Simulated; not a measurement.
# Ni5Gd, PBE: a self-consistent calculation at fixed positions

Program: an electronic-structure code (development build), plane waves with its own PAW datasets. The cell is a known structure type with other elements put in, then strained and with its atoms displaced. It was generated, and needn't be a real material.

## Input

Lengths are in Å, energies in eV and positions fractional. Keys for the starting density, mixing and convergence are left out.

```yaml
crystal:
  lattice:
    - [5.085958, 0.095452, 0.076227]
    - [-2.460316, 4.247535, -0.046218]
    - [0.06152, -0.007553, 4.091647]
  atoms:
    - { symbol: Ni, position: [0.327607, 0.676606, 0.972514] }
    - { symbol: Ni, position: [0.653698, 0.308017, 0.993495] }
    - { symbol: Gd, position: [0.96885, 0.996205, 0.976151] }
    - { symbol: Ni, position: [0.485861, 0.998416, 0.511239] }
    - { symbol: Ni, position: [0.493947, 0.489759, 0.498975] }
    - { symbol: Ni, position: [0.988216, 0.484482, 0.515766] }
kpoints:
  mp_grid: { grid: [4, 4, 5], shift: [0.5, 0.0, 0.5] }
magnetization:
  spin_polarized: false
scf:
  occupations: { method: fermi_dirac }
  lower_state_search: "off"
hamiltonian:
  pseudopotentials: { kind: paw }
  xc: pbe
basis:
  ecutwfc: 420
```

## Result

- Free energy: -38525.0554 eV per cell, -6420.8426 eV per atom (its zero depends on the PAW datasets)
- Energy extrapolated to zero smearing: -38524.4967 eV per cell
- Valence electrons: 108
- k-points at the start of the run: 40
- Spin: not polarised

Electrons near each atom are the smooth valence density's integral over a sphere (radii in Å: Ni 1.38, Gd 1.40). The spheres may overlap, only waves up to 11 Å⁻¹ are summed, and the values aren't ionic charges.

| Atom | Electrons |
|---|---|
| Ni 1 | 17.69 |
| Ni 2 | 17.73 |
| Gd 3 | 15.84 |
| Ni 4 | 17.79 |
| Ni 5 | 17.70 |
| Ni 6 | 17.70 |

Long-wave Fourier components of the smooth valence density, as its integral over the cell times exp(-iG·r), in electrons:

| h k l | d, Å | Re | Im |
|---|---|---|---|
| 1 0 0 | 4.448 | -18.6 | 0.88 |
| 1 -1 0 | 4.302 | -20.2 | 0.85 |
| 0 1 0 | 4.293 | -14.5 | -2.65 |
| 0 0 1 | 4.090 | -2.51 | 7.75 |
| 1 0 1 | 3.047 | 11.2 | 2.73 |
| 1 -1 1 | 3.006 | 6.52 | 0.05 |
| 1 0 -1 | 2.975 | 8.44 | 1.48 |
| 0 1 -1 | 2.968 | 14.4 | 1.57 |
| 0 1 1 | 2.954 | 11.4 | 1.62 |
| 1 -1 -1 | 2.924 | 9.64 | 5.05 |
| 2 -1 0 | 2.541 | 20.4 | 6.20 |
| 1 1 0 | 2.535 | 20.9 | 2.49 |
| 1 -2 0 | 2.454 | 20.1 | -0.84 |
| 2 0 0 | 2.224 | 30.4 | 6.23 |

This state isn't known to be the ground state.
